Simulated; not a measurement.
# Sn8Pt4Ti4, a composed functional: a self-consistent calculation at fixed positions

Program: an electronic-structure code (development build), plane waves with its own PAW datasets. The cell is a known structure type with other elements put in, then strained and with its atoms displaced. It was generated, and needn't be a real material.

## Input

Lengths are in Å, energies in eV and positions fractional. Keys for the starting density, mixing and convergence are left out.

```yaml
crystal:
  lattice:
    - [0.059197, 9.004607, -0.062162]
    - [4.304977, 0.029197, 0.081987]
    - [2.027625, 4.574664, -7.912082]
  atoms:
    - { symbol: Sn, position: [0.415781, 0.443513, 0.126996] }
    - { symbol: Sn, position: [0.597717, 0.681158, 0.797663] }
    - { symbol: Pt, position: [0.597267, 0.372098, 0.29609] }
    - { symbol: Pt, position: [0.122521, 0.398209, 0.304401] }
    - { symbol: Pt, position: [0.376391, 0.721236, 0.699168] }
    - { symbol: Pt, position: [0.909559, 0.629608, 0.697196] }
    - { symbol: Ti, position: [0.21009, 0.220643, 0.625781] }
    - { symbol: Ti, position: [0.771615, 0.848006, 0.439947] }
    - { symbol: Sn, position: [0.07799, 0.570107, 0.851736] }
    - { symbol: Sn, position: [0.935727, 0.458319, 0.144387] }
    - { symbol: Ti, position: [0.282397, 0.023494, 0.977797] }
    - { symbol: Ti, position: [0.793001, 0.019192, 0.016519] }
    - { symbol: Sn, position: [0.55807, 0.231078, 0.587147] }
    - { symbol: Sn, position: [0.834303, 0.166822, 0.589933] }
    - { symbol: Sn, position: [0.436078, 0.763458, 0.401936] }
    - { symbol: Sn, position: [0.168327, 0.779504, 0.389501] }
kpoints:
  mp_grid: { grid: [3, 4, 3], shift: [0.5, 0.5, 0.0] }
magnetization:
  spin_polarized: false
scf:
  occupations: { method: fermi_dirac }
  lower_state_search: "off"
hamiltonian:
  pseudopotentials: { kind: paw }
  xc: { exchange: { rpw86: 0.11, pbe: 0.89 }, correlation: pbe }
basis:
  ecutwfc: 420
```

## Result

- Free energy: -108361.8171 eV per cell, -6772.6136 eV per atom (its zero depends on the PAW datasets)
- Energy extrapolated to zero smearing: -108361.5983 eV per cell
- Valence electrons: 232
- k-points at the start of the run: 18
- Spin: not polarised

Electrons near each atom are the smooth valence density's integral over a sphere (radii in Å: Sn 1.40, Pt 1.40, Ti 1.40). The spheres may overlap, only waves up to 11 Å⁻¹ are summed, and the values aren't ionic charges.

| Atom | Electrons |
|---|---|
| Sn 1 | 12.64 |
| Sn 2 | 12.70 |
| Pt 3 | 17.41 |
| Pt 4 | 17.78 |
| Pt 5 | 17.57 |
| Pt 6 | 17.32 |
| Ti 7 | 10.84 |
| Ti 8 | 11.07 |
| Sn 9 | 12.97 |
| Sn 10 | 12.63 |
| Ti 11 | 10.55 |
| Ti 12 | 10.48 |
| Sn 13 | 12.93 |
| Sn 14 | 12.87 |
| Sn 15 | 12.99 |
| Sn 16 | 13.24 |

Long-wave Fourier components of the smooth valence density, as its integral over the cell times exp(-iG·r), in electrons:

| h k l | d, Å | Re | Im |
|---|---|---|---|
| 0 0 1 | 7.917 | -30.8 | 5.22 |
| 1 0 1 | 7.876 | 3.09 | -1.90 |
| 1 0 0 | 7.778 | -3.94 | -5.28 |
| 1 0 2 | 4.582 | 14.3 | 7.76 |
| 1 0 -1 | 4.525 | 12.5 | -5.67 |
| 2 0 1 | 4.502 | -18.2 | 8.38 |
| 0 1 0 | 4.193 | -31.9 | 10.2 |
| 0 1 1 | 4.112 | -30.1 | 9.00 |
| 0 0 2 | 3.958 | -19.4 | -5.65 |
| 2 0 2 | 3.938 | 24.0 | 15.1 |
| 1 1 1 | 3.903 | -1.01 | -14.6 |
| 2 0 0 | 3.889 | 4.14 | 4.60 |
| 1 -1 0 | 3.861 | -15.8 | 10.4 |
| 1 1 0 | 3.541 | -0.64 | 4.83 |

This state isn't known to be the ground state.
